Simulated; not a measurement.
# Ba4Sb3Zn2, r2SCAN: a self-consistent calculation at fixed positions

Program: an electronic-structure code (development build), plane waves with its own PAW datasets. The cell is a crystal's, with a point defect. It was generated, and needn't be a real material.

## Input

Lengths are in Å, energies in eV and positions fractional. Keys for the starting density, mixing and convergence are left out.

```yaml
crystal:
  lattice:
    - [-0.062422, 0.053574, 6.924756]
    - [7.131257, -3.602779, 3.371317]
    - [7.088063, 3.39523, -3.498077]
  atoms:
    - { symbol: Ba, position: [0.302039, 0.031988, 0.682681] }
    - { symbol: Ba, position: [0.70966, 0.941239, 0.332759] }
    - { symbol: Ba, position: [0.208465, 0.668502, 0.063129] }
    - { symbol: Ba, position: [0.743092, 0.354645, 0.913698] }
    - { symbol: Sb, position: [0.290247, 0.830401, 0.413561] }
    - { symbol: Sb, position: [0.685494, 0.196702, 0.614022] }
    - { symbol: Sb, position: [0.238958, 0.389842, 0.815984] }
    - { symbol: Zn, position: [0.215106, 0.494862, 0.503901] }
    - { symbol: Zn, position: [0.770475, 0.4925, 0.524356] }
kpoints:
  mp_grid: { grid: [4, 3, 3], shift: [0.0, 0.5, 0.5] }
magnetization:
  spin_polarized: false
scf:
  occupations: { method: fermi_dirac }
  lower_state_search: "off"
hamiltonian:
  pseudopotentials: { kind: paw }
  xc: r2scan
basis:
  ecutwfc: 500
```

## Result

- Free energy: -50013.1915 eV per cell, -5557.0213 eV per atom (its zero depends on the PAW datasets)
- Energy extrapolated to zero smearing: -50013.1308 eV per cell
- Valence electrons: 109
- k-points at the start of the run: 19
- Spin: not polarised

Electrons near each atom are the smooth valence density's integral over a sphere (radii in Å: Ba 1.40, Sb 1.40, Zn 1.40). The spheres may overlap, only waves up to 11 Å⁻¹ are summed, and the values aren't ionic charges.

| Atom | Electrons |
|---|---|
| Ba 1 | 7.34 |
| Ba 2 | 7.35 |
| Ba 3 | 7.34 |
| Ba 4 | 7.42 |
| Sb 5 | 13.18 |
| Sb 6 | 13.21 |
| Sb 7 | 13.35 |
| Zn 8 | 11.31 |
| Zn 9 | 11.17 |

Long-wave Fourier components of the smooth valence density, as its integral over the cell times exp(-iG·r), in electrons:

| h k l | d, Å | Re | Im |
|---|---|---|---|
| 0 1 1 | 7.106 | 26.9 | -15.3 |
| 0 1 0 | 6.390 | -15.2 | -8.43 |
| 1 0 -1 | 6.268 | 4.63 | -2.41 |
| 0 0 1 | 6.242 | -31.2 | 17.0 |
| 1 1 0 | 6.181 | 9.88 | 9.58 |
| 1 0 0 | 4.977 | -5.65 | -12.2 |
| 1 1 -1 | 4.902 | 0.95 | 10.6 |
| 1 -1 -1 | 4.142 | 12.1 | 1.67 |
| 1 2 0 | 4.050 | 16.6 | -3.93 |
| 1 0 -2 | 4.020 | -10.4 | 2.16 |
| 1 1 1 | 4.014 | -7.44 | 0.08 |
| 0 2 1 | 3.987 | -14.4 | 1.53 |
| 1 -1 -2 | 3.942 | -7.71 | -14.5 |
| 0 1 2 | 3.880 | -27.6 | 5.31 |

This state isn't known to be the ground state.
